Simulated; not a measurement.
# Tm2Ba2Se6Rh2, PBE: a self-consistent calculation at fixed positions

Program: an electronic-structure code (development build), plane waves with its own PAW datasets. The cell is a known structure type with other elements put in, then strained and with its atoms displaced. It was generated, and needn't be a real material.

## Input

Lengths are in Å, energies in eV and positions fractional. Keys for the starting density, mixing and convergence are left out.

```yaml
crystal:
  lattice:
    - [4.017013, -0.02403, -0.131225]
    - [2.054837, -7.832304, -0.101415]
    - [0.345903, -0.04895, -10.589929]
  atoms:
    - { symbol: Tm, position: [0.002915, 0.996239, 0.998406] }
    - { symbol: Tm, position: [0.010396, 0.991901, 0.501482] }
    - { symbol: Ba, position: [0.753198, 0.506201, 0.747125] }
    - { symbol: Ba, position: [0.264708, 0.474744, 0.258297] }
    - { symbol: Se, position: [0.383855, 0.230212, 0.949546] }
    - { symbol: Se, position: [0.631248, 0.770104, 0.446217] }
    - { symbol: Se, position: [0.599373, 0.751206, 0.066931] }
    - { symbol: Se, position: [0.373952, 0.230576, 0.556593] }
    - { symbol: Se, position: [0.044228, 0.898779, 0.739852] }
    - { symbol: Se, position: [0.944908, 0.103103, 0.247069] }
    - { symbol: Rh, position: [0.461912, 0.082114, 0.739823] }
    - { symbol: Rh, position: [0.536806, 0.921116, 0.252968] }
kpoints:
  mp_grid: { grid: [5, 3, 2], shift: [0.5, 0.5, 0.0] }
magnetization:
  spin_polarized: false
scf:
  occupations: { method: fermi_dirac }
  lower_state_search: "off"
hamiltonian:
  pseudopotentials: { kind: paw }
  xc: pbe
basis:
  ecutwfc: 420
```

## Result

- Free energy: -83356.6783 eV per cell, -6946.3899 eV per atom (its zero depends on the PAW datasets)
- Energy extrapolated to zero smearing: -83356.2523 eV per cell
- Valence electrons: 196
- k-points at the start of the run: 16
- Spin: not polarised

Electrons near each atom are the smooth valence density's integral over a sphere (radii in Å: Tm 1.40, Ba 1.40, Se 1.40, Rh 1.40). The spheres may overlap, only waves up to 11 Å⁻¹ are summed, and the values aren't ionic charges.

| Atom | Electrons |
|---|---|
| Tm 1 | 20.93 |
| Tm 2 | 21.04 |
| Ba 3 | 7.31 |
| Ba 4 | 7.31 |
| Se 5 | 15.10 |
| Se 6 | 15.22 |
| Se 7 | 15.11 |
| Se 8 | 15.27 |
| Se 9 | 15.22 |
| Se 10 | 15.18 |
| Rh 11 | 16.43 |
| Rh 12 | 16.39 |

Long-wave Fourier components of the smooth valence density, as its integral over the cell times exp(-iG·r), in electrons:

| h k l | d, Å | Re | Im |
|---|---|---|---|
| 0 0 1 | 10.573 | -2.94 | -0.87 |
| 0 1 0 | 7.820 | 84.0 | 0.30 |
| 0 1 1 | 6.313 | 13.5 | -0.65 |
| 0 1 -1 | 6.261 | -18.8 | -2.16 |
| 0 0 2 | 5.286 | 12.1 | -5.67 |
| 0 1 2 | 4.397 | 8.50 | -1.26 |
| 0 1 -2 | 4.362 | 7.22 | 3.22 |
| 0 2 0 | 3.910 | 16.6 | 0.68 |
| 1 1 0 | 3.896 | -2.74 | -0.86 |
| 1 0 0 | 3.874 | -2.41 | -1.52 |
| 1 1 1 | 3.735 | -13.2 | -1.82 |
| 1 0 1 | 3.711 | 14.2 | 1.99 |
| 0 2 1 | 3.677 | 1.06 | -2.87 |
| 0 2 -1 | 3.657 | -3.22 | -5.79 |

This state isn't known to be the ground state.
